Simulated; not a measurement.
# RbSb4As3, PBE: a self-consistent calculation at fixed positions

Program: an electronic-structure code (development build), plane waves with its own PAW datasets. The cell is a known structure type with other elements put in, at an estimated volume. It was generated, and needn't be a real material.

## Input

Lengths are in Å, energies in eV and positions fractional. Keys for the starting density, mixing and convergence are left out.

```yaml
crystal:
  lattice:
    - [4.567343, 0.0, 0.0]
    - [-2.283671, 3.955438, 0.0]
    - [-2.283671, 1.318479, 12.568899]
  atoms:
    - { symbol: Rb, position: [0.5, 0.5, 0.5] }
    - { symbol: Sb, position: [0.08647, 0.91353, 0.25941] }
    - { symbol: Sb, position: [0.91353, 0.08647, 0.74059] }
    - { symbol: Sb, position: [0.30242, 0.69758, 0.90726] }
    - { symbol: Sb, position: [0.69758, 0.30242, 0.09274] }
    - { symbol: As, position: [0.231, 0.769, 0.693] }
    - { symbol: As, position: [0.769, 0.231, 0.307] }
    - { symbol: As, position: [0.0, 0.0, 0.0] }
kpoints:
  mp_grid: { grid: [5, 5, 2], shift: [0.5, 0.5, 0.5] }
magnetization:
  spin_polarized: false
scf:
  occupations: { method: fermi_dirac }
  lower_state_search: "off"
hamiltonian:
  pseudopotentials: { kind: paw }
  xc: pbe
basis:
  ecutwfc: 420
```

## Result

- Free energy: -43771.7352 eV per cell, -5471.4669 eV per atom (its zero depends on the PAW datasets)
- Energy extrapolated to zero smearing: -43771.6518 eV per cell
- Valence electrons: 114
- k-points at the start of the run: 15
- Spin: not polarised

Electrons near each atom are the smooth valence density's integral over a sphere (radii in Å: Rb 1.40, Sb 1.40, As 1.40). The spheres may overlap, only waves up to 11 Å⁻¹ are summed, and the values aren't ionic charges.

| Atom | Electrons |
|---|---|
| Rb 1 | 7.46 |
| Sb 2 | 13.10 |
| Sb 3 | 13.10 |
| Sb 4 | 13.06 |
| Sb 5 | 13.06 |
| As 6 | 14.10 |
| As 7 | 14.10 |
| As 8 | 13.90 |

Long-wave Fourier components of the smooth valence density, as its integral over the cell times exp(-iG·r), in electrons:

| h k l | d, Å | Re | Im |
|---|---|---|---|
| 0 0 1 | 12.569 | 18.3 | 0.00 |
| 0 0 2 | 6.284 | -15.2 | 0.00 |
| 0 0 3 | 4.190 | 27.3 | 0.00 |
| 0 1 0 | 3.934 | 20.3 | 0.00 |
| 1 0 0 | 3.934 | 20.3 | 0.00 |
| 1 -1 -1 | 3.934 | 20.3 | 0.00 |
| 0 1 1 | 3.871 | -12.4 | 0.00 |
| 1 0 -1 | 3.871 | -12.4 | 0.00 |
| 1 -1 0 | 3.871 | -12.4 | 0.00 |
| 0 1 -1 | 3.647 | 29.9 | 0.00 |
| 1 0 1 | 3.647 | 29.9 | 0.00 |
| 1 -1 -2 | 3.647 | 29.9 | 0.00 |
| 0 1 2 | 3.503 | -19.5 | 0.00 |
| 1 0 -2 | 3.503 | -19.5 | 0.00 |

This state isn't known to be the ground state.
